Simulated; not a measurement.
# I6HfZn2, PBEsol: a self-consistent calculation at fixed positions

Program: an electronic-structure code (development build), plane waves with its own PAW datasets. The cell is a known structure type with other elements put in, at an estimated volume. It was generated, and needn't be a real material.

## Input

Lengths are in Å, energies in eV and positions fractional. Keys for the starting density, mixing and convergence are left out.

```yaml
crystal:
  lattice:
    - [0.0, 5.421279, 5.421279]
    - [5.421279, 0.0, 5.421279]
    - [5.421279, 5.421279, 0.0]
  atoms:
    - { symbol: I, position: [0.7563, 0.2437, 0.2437] }
    - { symbol: I, position: [0.2437, 0.7563, 0.2437] }
    - { symbol: I, position: [0.2437, 0.7563, 0.7563] }
    - { symbol: I, position: [0.7563, 0.2437, 0.7563] }
    - { symbol: I, position: [0.2437, 0.2437, 0.7563] }
    - { symbol: I, position: [0.7563, 0.7563, 0.2437] }
    - { symbol: Hf, position: [0.0, 0.0, 0.0] }
    - { symbol: Zn, position: [0.25, 0.25, 0.25] }
    - { symbol: Zn, position: [0.75, 0.75, 0.75] }
kpoints:
  mp_grid: { grid: [3, 3, 3], shift: [0.0, 0.0, 0.0] }
magnetization:
  spin_polarized: false
scf:
  occupations: { method: gaussian, width: 0.1055 }
  lower_state_search: "off"
hamiltonian:
  pseudopotentials: { kind: paw }
  xc: pbesol
basis:
  ecutwfc: 420
```

## Result

- Free energy: -66754.2879 eV per cell, -7417.1431 eV per atom (its zero depends on the PAW datasets)
- Energy extrapolated to zero smearing: -66754.2616 eV per cell
- Valence electrons: 152
- k-points at the start of the run: 4
- Spin: not polarised

Electrons near each atom are the smooth valence density's integral over a sphere (radii in Å: I 1.40, Hf 1.40, Zn 1.40). The spheres may overlap, only waves up to 11 Å⁻¹ are summed, and the values aren't ionic charges.

| Atom | Electrons |
|---|---|
| I 1 | 15.12 |
| I 2 | 15.12 |
| I 3 | 15.12 |
| I 4 | 15.12 |
| I 5 | 15.12 |
| I 6 | 15.12 |
| Hf 7 | 24.32 |
| Zn 8 | 10.73 |
| Zn 9 | 10.73 |

Long-wave Fourier components of the smooth valence density, as its integral over the cell times exp(-iG·r), in electrons:

| h k l | d, Å | Re | Im |
|---|---|---|---|
| 0 0 1 | 6.260 | 26.8 | 0.00 |
| 0 1 0 | 6.260 | 26.8 | 0.00 |
| 1 0 0 | 6.260 | 26.8 | 0.00 |
| 1 1 1 | 6.260 | 26.8 | 0.00 |
| 0 1 1 | 5.421 | 30.0 | 0.00 |
| 1 0 1 | 5.421 | 30.0 | 0.00 |
| 1 1 0 | 5.421 | 30.0 | 0.00 |
| 0 1 -1 | 3.833 | 14.5 | 0.00 |
| 1 0 -1 | 3.833 | 14.5 | 0.00 |
| 1 1 2 | 3.833 | 14.5 | 0.00 |
| 1 -1 0 | 3.833 | 14.5 | 0.00 |
| 1 2 1 | 3.833 | 14.5 | 0.00 |
| 2 1 1 | 3.833 | 14.5 | 0.00 |
| 1 1 -1 | 3.269 | 17.4 | 0.00 |

This state isn't known to be the ground state.
